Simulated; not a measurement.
# CsTa3O10Ca2, a composed functional: a self-consistent calculation at fixed positions

Program: an electronic-structure code (development build), plane waves with its own PAW datasets. The cell is strained, with displaced atoms. It was generated, and needn't be a real material.

## Input

Lengths are in Å, energies in eV and positions fractional. Keys for the starting density, mixing and convergence are left out.

```yaml
crystal:
  lattice:
    - [3.85617392, 0.00187387, -0.01097227]
    - [0.00187387, 3.85488907, 0.0033286]
    - [-0.04329363, 0.01313377, 15.21115539]
  atoms:
    - { symbol: Cs, position: [0.50570673, 0.50279713, 0.4985783] }
    - { symbol: Ta, position: [0.99238355, 0.0017501, 0.00030079] }
    - { symbol: Ta, position: [0.00162191, 0.99864492, 0.27951082] }
    - { symbol: Ta, position: [0.99875123, 0.0070223, 0.71985879] }
    - { symbol: O, position: [0.99768665, 0.49630292, 0.25457912] }
    - { symbol: O, position: [0.51492092, 0.99455875, 0.25447027] }
    - { symbol: O, position: [0.99901804, 0.51289822, 0.74493836] }
    - { symbol: O, position: [0.48947238, 0.99150412, 0.74474685] }
    - { symbol: O, position: [0.00947233, 0.00121351, 0.12359128] }
    - { symbol: O, position: [0.99914024, 0.00276078, 0.8751624] }
    - { symbol: O, position: [0.99747906, 0.99573349, 0.39389405] }
    - { symbol: O, position: [0.99728145, 0.00289364, 0.61124035] }
    - { symbol: Ca, position: [0.50072535, 0.5034534, 0.14765169] }
    - { symbol: Ca, position: [0.50266114, 0.50331593, 0.85375064] }
    - { symbol: O, position: [0.99759609, 0.49080414, 0.00228078] }
    - { symbol: O, position: [0.50153127, 0.00185503, 0.99875467] }
kpoints:
  mp_grid: { grid: [5, 5, 2], shift: [0.5, 0.0, 0.5] }
magnetization:
  spin_polarized: false
scf:
  occupations: { method: fermi_dirac, width: 0.0534 }
  lower_state_search: "off"
hamiltonian:
  pseudopotentials: { kind: paw }
  xc: { exchange: { b88: 0.49, rpw86: 0.51 }, correlation: lyp }
basis:
  ecutwfc: 420
```

## Result

- Free energy: -45028.2065 eV per cell, -2814.2629 eV per atom (its zero depends on the PAW datasets)
- Energy extrapolated to zero smearing: -45028.2065 eV per cell
- Valence electrons: 128
- k-points at the start of the run: 25
- Spin: not polarised

Electrons near each atom are the smooth valence density's integral over a sphere (radii in Å: Cs 1.40, Ta 1.40, O 0.95, Ca 1.40). The spheres may overlap, only waves up to 11 Å⁻¹ are summed, and the values aren't ionic charges.

| Atom | Electrons |
|---|---|
| Cs 1 | 6.68 |
| Ta 2 | 12.57 |
| Ta 3 | 12.35 |
| Ta 4 | 12.69 |
| O 5 | 5.86 |
| O 6 | 5.86 |
| O 7 | 5.86 |
| O 8 | 5.86 |
| O 9 | 5.82 |
| O 10 | 5.80 |
| O 11 | 5.80 |
| O 12 | 5.92 |
| Ca 13 | 8.40 |
| Ca 14 | 8.39 |
| O 15 | 5.89 |
| O 16 | 5.89 |

Long-wave Fourier components of the smooth valence density, as its integral over the cell times exp(-iG·r), in electrons:

| h k l | d, Å | Re | Im |
|---|---|---|---|
| 0 0 1 | 15.211 | 21.4 | 0.01 |
| 0 0 2 | 7.606 | -16.2 | -0.19 |
| 0 0 3 | 5.070 | 10.1 | -0.45 |
| 1 0 0 | 3.856 | 27.3 | 0.95 |
| 0 1 0 | 3.855 | 27.3 | 0.29 |
| 0 0 4 | 3.803 | 23.7 | 0.88 |
| 1 0 -1 | 3.743 | 0.28 | 0.01 |
| 0 1 1 | 3.738 | 0.69 | -0.11 |
| 0 1 -1 | 3.735 | 0.77 | -0.79 |
| 1 0 1 | 3.733 | 1.12 | 0.21 |
| 1 0 -2 | 3.447 | -4.28 | 0.83 |
| 0 1 2 | 3.441 | -4.88 | -0.94 |
| 0 1 -2 | 3.436 | -4.33 | -0.85 |
| 1 0 2 | 3.431 | -5.03 | -0.06 |

This state isn't known to be the ground state.
